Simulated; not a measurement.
# Cu2As2Fe2, a composed functional: a self-consistent calculation at fixed positions

Program: an electronic-structure code (development build), plane waves with its own PAW datasets. The cell is a known structure type with other elements put in, at an estimated volume. It was generated, and needn't be a real material.

## Input

Lengths are in Å, energies in eV and positions fractional. Keys for the starting density, mixing and convergence are left out.

```yaml
crystal:
  lattice:
    - [3.849479, 0.0, 0.0]
    - [0.0, 3.849479, 0.0]
    - [0.0, 0.0, 6.06237]
  atoms:
    - { symbol: Cu, position: [0.0, 0.0, 0.0] }
    - { symbol: Cu, position: [0.5, 0.5, 0.0] }
    - { symbol: As, position: [0.5, 0.0, 0.665] }
    - { symbol: As, position: [0.0, 0.5, 0.335] }
    - { symbol: Fe, position: [0.5, 0.0, 0.25] }
    - { symbol: Fe, position: [0.0, 0.5, 0.75] }
kpoints:
  mp_grid: { grid: [3, 3, 2], shift: [0, 0, 0] }
magnetization:
  spin_polarized: false
scf:
  occupations: { method: fermi_dirac, width: 0.1342 }
hamiltonian:
  pseudopotentials: { kind: paw }
  xc:
    exchange: pbe
    correlation: pbe
    exx: [{ coeff: 0.239, omega: 0.717 }, { coeff: 0.039 }]
basis:
  ecutwfc: 420
```

## Result

The hybrid ran on the mesh above. Its free energy and density were then corrected to a 5×5×3 mesh, by adding the change that a PBE run showed between the two meshes.

- Free energy: -31916.3241 eV per cell, -5319.3873 eV per atom (its zero depends on the PAW datasets)
- Valence electrons: 100
- k-points at the start of the run: 6
- Spin: not polarised

Electrons near each atom are the smooth valence density's integral over a sphere (radii in Å: Cu 1.40, As 1.40, Fe 1.40). The spheres may overlap, only waves up to 11 Å⁻¹ are summed, and the values aren't ionic charges.

| Atom | Electrons |
|---|---|
| Cu 1 | 18.75 |
| Cu 2 | 18.75 |
| As 3 | 13.95 |
| As 4 | 13.95 |
| Fe 5 | 15.58 |
| Fe 6 | 15.58 |

Long-wave Fourier components of the smooth valence density, as its integral over the cell times exp(-iG·r), in electrons:

| h k l | d, Å | Re | Im |
|---|---|---|---|
| 0 0 1 | 6.062 | 21.7 | 0.00 |
| 0 1 1 | 3.250 | 0.00 | -5.80 |
| 0 1 -1 | 3.250 | 0.00 | 5.80 |
| 1 0 1 | 3.250 | 0.00 | 5.80 |
| 1 0 -1 | 3.250 | 0.00 | -5.80 |
| 0 0 2 | 3.031 | -3.35 | 0.00 |
| 1 1 0 | 2.722 | -12.3 | 0.00 |
| 1 -1 0 | 2.722 | -12.3 | 0.00 |
| 1 1 1 | 2.483 | 35.4 | 0.00 |
| 1 1 -1 | 2.483 | 35.4 | 0.00 |
| 1 -1 1 | 2.483 | 35.4 | 0.00 |
| 1 -1 -1 | 2.483 | 35.4 | 0.00 |
| 0 1 2 | 2.381 | 0.00 | -14.7 |
| 0 1 -2 | 2.381 | 0.00 | 14.7 |

This state isn't known to be the ground state.
